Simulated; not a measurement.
# Cu2Bi2Ba2, PBE: a self-consistent calculation at fixed positions

Program: an electronic-structure code (development build), plane waves with its own PAW datasets. The cell is strained, with displaced atoms. It was generated, and needn't be a real material.

## Input

Lengths are in Å, energies in eV and positions fractional. Keys for the starting density, mixing and convergence are left out.

```yaml
crystal:
  lattice:
    - [4.868549, -0.03538, 0.01485]
    - [-2.464915, 4.214586, -0.183999]
    - [0.029656, -0.407175, 9.974394]
  atoms:
    - { symbol: Cu, position: [0.311564, 0.670308, 0.752182] }
    - { symbol: Cu, position: [0.616029, 0.284156, 0.252654] }
    - { symbol: Bi, position: [0.31298, 0.687646, 0.26678] }
    - { symbol: Bi, position: [0.685975, 0.339045, 0.764195] }
    - { symbol: Ba, position: [0.999556, 0.018548, 0.016403] }
    - { symbol: Ba, position: [0.036613, 0.978016, 0.495608] }
kpoints:
  mp_grid: { grid: [4, 4, 2], shift: [0.5, 0.0, 0.5] }
magnetization:
  spin_polarized: false
scf:
  occupations: { method: fermi_dirac }
  lower_state_search: "off"
hamiltonian:
  pseudopotentials: { kind: paw }
  xc: pbe
basis:
  ecutwfc: 420
```

## Result

- Free energy: -49945.3827 eV per cell, -8324.2305 eV per atom (its zero depends on the PAW datasets)
- Energy extrapolated to zero smearing: -49945.3653 eV per cell
- Valence electrons: 88
- k-points at the start of the run: 16
- Spin: not polarised

Electrons near each atom are the smooth valence density's integral over a sphere (radii in Å: Cu 1.40, Bi 1.40, Ba 1.40). The spheres may overlap, only waves up to 11 Å⁻¹ are summed, and the values aren't ionic charges.

| Atom | Electrons |
|---|---|
| Cu 1 | 18.30 |
| Cu 2 | 18.36 |
| Bi 3 | 13.00 |
| Bi 4 | 12.93 |
| Ba 5 | 7.32 |
| Ba 6 | 7.34 |

Long-wave Fourier components of the smooth valence density, as the integral over the cell of the density times exp(-iG·r), in electrons:

| h k l | d, Å | Re | Im |
|---|---|---|---|
| 0 0 1 | 9.948 | -0.33 | -1.10 |
| 0 0 2 | 4.974 | -44.6 | 4.60 |
| 1 -1 0 | 4.235 | -21.6 | -4.08 |
| 0 1 0 | 4.186 | -10.3 | -0.69 |
| 1 0 0 | 4.183 | -16.0 | -5.55 |
| 0 1 -1 | 3.978 | 11.8 | 3.89 |
| 1 -1 1 | 3.963 | -10.5 | -0.21 |
| 1 0 -1 | 3.908 | -6.77 | -2.63 |
| 1 -1 -1 | 3.833 | 11.7 | 2.82 |
| 1 0 1 | 3.806 | 7.51 | 7.73 |
| 0 1 1 | 3.749 | -12.4 | -8.78 |
| 0 1 -2 | 3.342 | 26.9 | 3.44 |
| 0 0 3 | 3.316 | 0.37 | -1.68 |
| 1 -1 2 | 3.301 | 35.8 | -1.85 |

This state isn't known to be the ground state.
